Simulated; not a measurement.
# Cd2O2Cl2, PBE with spin-orbit coupling: a self-consistent calculation at fixed positions

Program: an electronic-structure code (development build), plane waves with its own PAW datasets. The cell is a known structure type with other elements put in, at an estimated volume. It was generated, and needn't be a real material.

## Input

Lengths are in Å, energies in eV and positions fractional. Keys for the starting density, mixing and convergence are left out.

```yaml
crystal:
  lattice:
    - [3.874848, 0.0, 0.0]
    - [0.0, 3.864144, 0.0]
    - [0.0, 0.0, 8.209968]
  atoms:
    - { symbol: Cd, position: [0.0, 0.5, 0.07] }
    - { symbol: Cd, position: [0.5, 0.0, 0.93] }
    - { symbol: O, position: [0.0, 0.0, 0.94] }
    - { symbol: O, position: [0.5, 0.5, 0.06] }
    - { symbol: Cl, position: [0.0, 0.0, 0.3] }
    - { symbol: Cl, position: [0.5, 0.5, 0.7] }
kpoints:
  mp_grid: { grid: [5, 5, 3], shift: [0.0, 0.5, 0.5] }
magnetization:
  noncollinear: true
  spin_orbit: true
scf:
  occupations: { method: gaussian, width: 0.029 }
hamiltonian:
  pseudopotentials: { kind: paw_fr }
  xc: pbe
basis:
  ecutwfc: 420
```

## Result

- Free energy: -19804.1288 eV per cell, -3300.6881 eV per atom (its zero depends on the PAW datasets)
- Energy extrapolated to zero smearing: -19804.1258 eV per cell
- Valence electrons: 66
- k-points at the start of the run: 18
- Spin: spinor wavefunctions, with every site's spin moment under 0.01 μB

Electrons near each atom are the smooth valence density's integral over a sphere (radii in Å: Cd 1.40, O 0.95, Cl 1.28). The spheres may overlap, only waves up to 11 Å⁻¹ are summed, and the values aren't ionic charges.

| Atom | Electrons |
|---|---|
| Cd 1 | 19.27 |
| Cd 2 | 19.27 |
| O 3 | 5.74 |
| O 4 | 5.74 |
| Cl 5 | 6.07 |
| Cl 6 | 6.07 |

Long-wave Fourier components of the smooth valence density, as its integral over the cell times exp(-iG·r), in electrons:

| h k l | d, Å | Re | Im |
|---|---|---|---|
| 0 0 1 | 8.210 | 40.5 | 0.00 |
| 0 0 2 | 4.105 | 19.7 | 0.00 |
| 1 0 1 | 3.504 | 0.00 | -16.8 |
| 1 0 -1 | 3.504 | 0.00 | 16.8 |
| 0 1 1 | 3.496 | 0.00 | 8.03 |
| 0 1 -1 | 3.496 | 0.00 | -8.03 |
| 1 0 2 | 2.818 | 0.00 | -10.4 |
| 1 0 -2 | 2.818 | 0.00 | 10.4 |
| 0 1 2 | 2.814 | 0.00 | 29.2 |
| 0 1 -2 | 2.814 | 0.00 | -29.2 |
| 0 0 3 | 2.737 | 14.6 | 0.00 |
| 1 1 0 | 2.736 | -10.7 | 0.00 |
| 1 -1 0 | 2.736 | -10.7 | 0.00 |
| 1 1 1 | 2.596 | -16.0 | 0.00 |

A later search on this cell and these settings reached a state 2.9 meV per atom lower, so the state above isn't the ground state.
